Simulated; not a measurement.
# ScCo3Si2, a composed functional: a self-consistent calculation at fixed positions

Program: an electronic-structure code (development build), plane waves with its own PAW datasets. The cell is a known structure type with other elements put in, then strained and with its atoms displaced. It was generated, and needn't be a real material.

## Input

Lengths are in Å, energies in eV and positions fractional. Keys for the starting density, mixing and convergence are left out.

```yaml
crystal:
  lattice:
    - [5.294367, 0.045469, -0.078178]
    - [-2.607806, 4.601911, -0.031244]
    - [-0.047604, -0.049453, 3.304103]
  atoms:
    - { symbol: Sc, position: [0.9679, 0.995656, 0.036256] }
    - { symbol: Co, position: [0.477703, 0.007981, 0.463967] }
    - { symbol: Co, position: [0.49081, 0.541733, 0.467668] }
    - { symbol: Co, position: [0.023302, 0.515916, 0.56092] }
    - { symbol: Si, position: [0.38787, 0.673445, 0.027739] }
    - { symbol: Si, position: [0.635272, 0.305046, 0.980287] }
kpoints:
  mp_grid: { grid: [4, 4, 5], shift: [0.0, 0.5, 0.0] }
magnetization:
  spin_polarized: false
scf:
  occupations: { method: fermi_dirac, width: 0.0492 }
  lower_state_search: "off"
hamiltonian:
  pseudopotentials: { kind: paw }
  xc: { exchange: r2scan, correlation: pbe }
basis:
  ecutwfc: 500
```

## Result

- Free energy: -18811.5591 eV per cell, -3135.2598 eV per atom (its zero depends on the PAW datasets)
- Energy extrapolated to zero smearing: -18811.5483 eV per cell
- Valence electrons: 70
- k-points at the start of the run: 40
- Spin: not polarised

Electrons near each atom are the smooth valence density's integral over a sphere (radii in Å: Sc 1.40, Co 1.39, Si 1.40). The spheres may overlap, only waves up to 11 Å⁻¹ are summed, and the values aren't ionic charges.

| Atom | Electrons |
|---|---|
| Sc 1 | 9.37 |
| Co 2 | 17.40 |
| Co 3 | 17.66 |
| Co 4 | 16.93 |
| Si 5 | 5.28 |
| Si 6 | 3.98 |

Long-wave Fourier components of the smooth valence density, as its integral over the cell times exp(-iG·r), in electrons:

| h k l | d, Å | Re | Im |
|---|---|---|---|
| 1 0 0 | 4.626 | -10.1 | -3.20 |
| 0 1 0 | 4.623 | -7.87 | 4.73 |
| 1 -1 0 | 4.561 | -8.77 | 4.28 |
| 0 0 1 | 3.302 | -28.9 | -2.36 |
| 1 0 -1 | 2.740 | 16.5 | -3.28 |
| 0 1 -1 | 2.726 | 15.3 | 2.65 |
| 1 -1 -1 | 2.688 | 15.7 | 4.47 |
| 1 1 0 | 2.682 | -4.91 | 0.73 |
| 1 -1 1 | 2.662 | 16.6 | -6.38 |
| 0 1 1 | 2.650 | 15.7 | -9.38 |
| 2 -1 0 | 2.646 | -5.03 | 3.39 |
| 1 -2 0 | 2.644 | -2.76 | -8.34 |
| 1 0 1 | 2.638 | 16.6 | 13.3 |
| 2 0 0 | 2.313 | 35.7 | 3.02 |

This state isn't known to be the ground state.
